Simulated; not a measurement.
# F6MnTl2V, a composed functional +U: a self-consistent calculation at fixed positions

Program: an electronic-structure code (development build), plane waves with its own PAW datasets. The cell is a known structure type with other elements put in, at an estimated volume. It was generated, and needn't be a real material.

## Input

Lengths are in Å, energies in eV and positions fractional. Keys for the starting density, mixing and convergence are left out.

```yaml
crystal:
  lattice:
    - [0.0, 4.13352579, 4.13352579]
    - [4.13352579, 0.0, 4.13352579]
    - [4.13352579, 4.13352579, 0.0]
  atoms:
    - { symbol: F, position: [0.767, 0.233, 0.233] }
    - { symbol: F, position: [0.233, 0.767, 0.233] }
    - { symbol: F, position: [0.233, 0.767, 0.767] }
    - { symbol: F, position: [0.767, 0.233, 0.767] }
    - { symbol: F, position: [0.233, 0.233, 0.767] }
    - { symbol: F, position: [0.767, 0.767, 0.233] }
    - { symbol: Mn, position: [0.5, 0.5, 0.5] }
    - { symbol: Tl, position: [0.25, 0.25, 0.25] }
    - { symbol: Tl, position: [0.75, 0.75, 0.75] }
    - { symbol: V, position: [0.0, 0.0, 0.0] }
kpoints:
  mp_grid: { grid: [4, 4, 4], shift: [0.0, 0.0, 0.0] }
magnetization:
  spin_polarized: false
scf:
  occupations: { method: fermi_dirac }
  lower_state_search: "off"
hamiltonian:
  pseudopotentials: { kind: paw }
  xc: { exchange: r2scan, correlation: pbesol }
  hubbard:
    projectors: all-electron-ortho-atomic
    sites:
      - { species: Mn, l: d, u_eff: 4.97 }
      - { species: V, l: d, u_eff: 5.58 }
basis:
  ecutwfc: 500
```

## Result

- Free energy: -34638.4110 eV per cell, -3463.8411 eV per atom (its zero depends on the PAW datasets)
- Energy extrapolated to zero smearing: -34638.2240 eV per cell
- Valence electrons: 96
- k-points at the start of the run: 8
- Spin: not polarised

Electrons near each atom are the smooth valence density's integral over a sphere (radii in Å: F 0.96, Mn 1.40, Tl 1.40, V 1.40). The spheres may overlap, only waves up to 11 Å⁻¹ are summed, and the values aren't ionic charges.

| Atom | Electrons |
|---|---|
| F 1 | 6.78 |
| F 2 | 6.78 |
| F 3 | 6.78 |
| F 4 | 6.78 |
| F 5 | 6.78 |
| F 6 | 6.78 |
| Mn 7 | 14.17 |
| Tl 8 | 11.13 |
| Tl 9 | 11.13 |
| V 10 | 13.04 |

Eigenvalues of the Hubbard occupation matrices (for one spin):

- Mn 7 3d: 0.04 0.04 0.96 0.96 0.96
- V 10 3d: 0.15 0.15 0.42 0.42 0.42

Long-wave Fourier components of the smooth valence density, as its integral over the cell times exp(-iG·r), in electrons:

| h k l | d, Å | Re | Im |
|---|---|---|---|
| 0 0 1 | 4.773 | 1.74 | 0.00 |
| 0 1 0 | 4.773 | 1.74 | 0.00 |
| 1 0 0 | 4.773 | 1.74 | 0.00 |
| 1 1 1 | 4.773 | 1.74 | 0.00 |
| 0 1 1 | 4.133 | 16.6 | 0.00 |
| 1 0 1 | 4.133 | 16.6 | 0.00 |
| 1 1 0 | 4.133 | 16.6 | 0.00 |
| 0 1 -1 | 2.923 | 21.6 | 0.00 |
| 1 0 -1 | 2.923 | 21.6 | 0.00 |
| 1 1 2 | 2.923 | 21.6 | 0.00 |
| 1 2 1 | 2.923 | 21.6 | 0.00 |
| 1 -1 0 | 2.923 | 21.6 | 0.00 |
| 2 1 1 | 2.923 | 21.6 | 0.00 |
| 0 1 2 | 2.493 | -3.21 | 0.00 |

A later search on this cell and these settings reached a state 242 meV per atom lower, so the state above isn't the ground state.
